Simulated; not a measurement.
# MnCs2F6, PBE: a self-consistent calculation at fixed positions

Program: an electronic-structure code (development build), plane waves with its own PAW datasets. The cell is a known structure type with other elements put in, at an estimated volume. It was generated, and needn't be a real material.

## Input

Lengths are in Å, energies in eV and positions fractional. Keys for the starting density, mixing and convergence are left out.

```yaml
crystal:
  lattice:
    - [0.0, 4.47216008, 4.47216008]
    - [4.47216008, 0.0, 4.47216008]
    - [4.47216008, 4.47216008, 0.0]
  atoms:
    - { symbol: Mn, position: [0.0, 0.0, 0.0], spin: 3.0 }
    - { symbol: Cs, position: [0.25, 0.25, 0.25] }
    - { symbol: Cs, position: [0.75, 0.75, 0.75] }
    - { symbol: F, position: [0.79458247, 0.20541753, 0.20541753] }
    - { symbol: F, position: [0.20541753, 0.79458247, 0.79458247] }
    - { symbol: F, position: [0.20541753, 0.79458247, 0.20541753] }
    - { symbol: F, position: [0.79458247, 0.20541753, 0.79458247] }
    - { symbol: F, position: [0.20541753, 0.20541753, 0.79458247] }
    - { symbol: F, position: [0.79458247, 0.79458247, 0.20541753] }
kpoints:
  mp_grid: { grid: [4, 4, 4], shift: [0.0, 0.0, 0.0] }
magnetization:
  spin_polarized: true
scf:
  occupations: { method: fermi_dirac }
hamiltonian:
  pseudopotentials: { kind: paw }
  xc: pbe
basis:
  ecutwfc: 420
```

## Result

- Free energy: -20098.5115 eV per cell, -2233.1679 eV per atom (its zero depends on the PAW datasets)
- Energy extrapolated to zero smearing: -20098.5115 eV per cell
- Valence electrons: 75
- k-points at the start of the run: 8
- Spin: collinear
- Total spin moment of the cell: about 3.0 μB

Electrons near each atom are the smooth valence density's integral over a sphere (radii in Å: Mn 1.40, Cs 1.40, F 0.96). The spheres may overlap, only waves up to 11 Å⁻¹ are summed, and the values aren't ionic charges. The spin moments are the program's own, from other spheres that don't overlap.

| Atom | Electrons | Spin moment, μB |
|---|---|---|
| Mn 1 | 16.19 | 2.39 |
| Cs 2 | 6.69 | 0.00 |
| Cs 3 | 6.69 | 0.00 |
| F 4 | 6.69 | 0.03 |
| F 5 | 6.69 | 0.03 |
| F 6 | 6.69 | 0.03 |
| F 7 | 6.69 | 0.03 |
| F 8 | 6.69 | 0.03 |
| F 9 | 6.69 | 0.03 |

Long-wave Fourier components of the smooth valence density, as its integral over the cell times exp(-iG·r), in electrons:

| h k l | d, Å | Re | Im |
|---|---|---|---|
| 0 0 1 | 5.164 | 23.5 | 0.00 |
| 0 1 0 | 5.164 | 23.5 | 0.00 |
| 1 0 0 | 5.164 | 23.5 | 0.00 |
| 1 1 1 | 5.164 | 23.5 | 0.00 |
| 0 1 1 | 4.472 | 16.2 | 0.00 |
| 1 0 1 | 4.472 | 16.2 | 0.00 |
| 1 1 0 | 4.472 | 16.2 | 0.00 |
| 1 2 1 | 3.162 | 9.22 | 0.00 |
| 2 1 1 | 3.162 | 9.22 | 0.00 |
| 0 1 -1 | 3.162 | 9.22 | 0.00 |
| 1 0 -1 | 3.162 | 9.22 | 0.00 |
| 1 1 2 | 3.162 | 9.22 | 0.00 |
| 1 -1 0 | 3.162 | 9.22 | 0.00 |
| 0 1 2 | 2.697 | 7.45 | 0.00 |

This state isn't known to be the ground state.
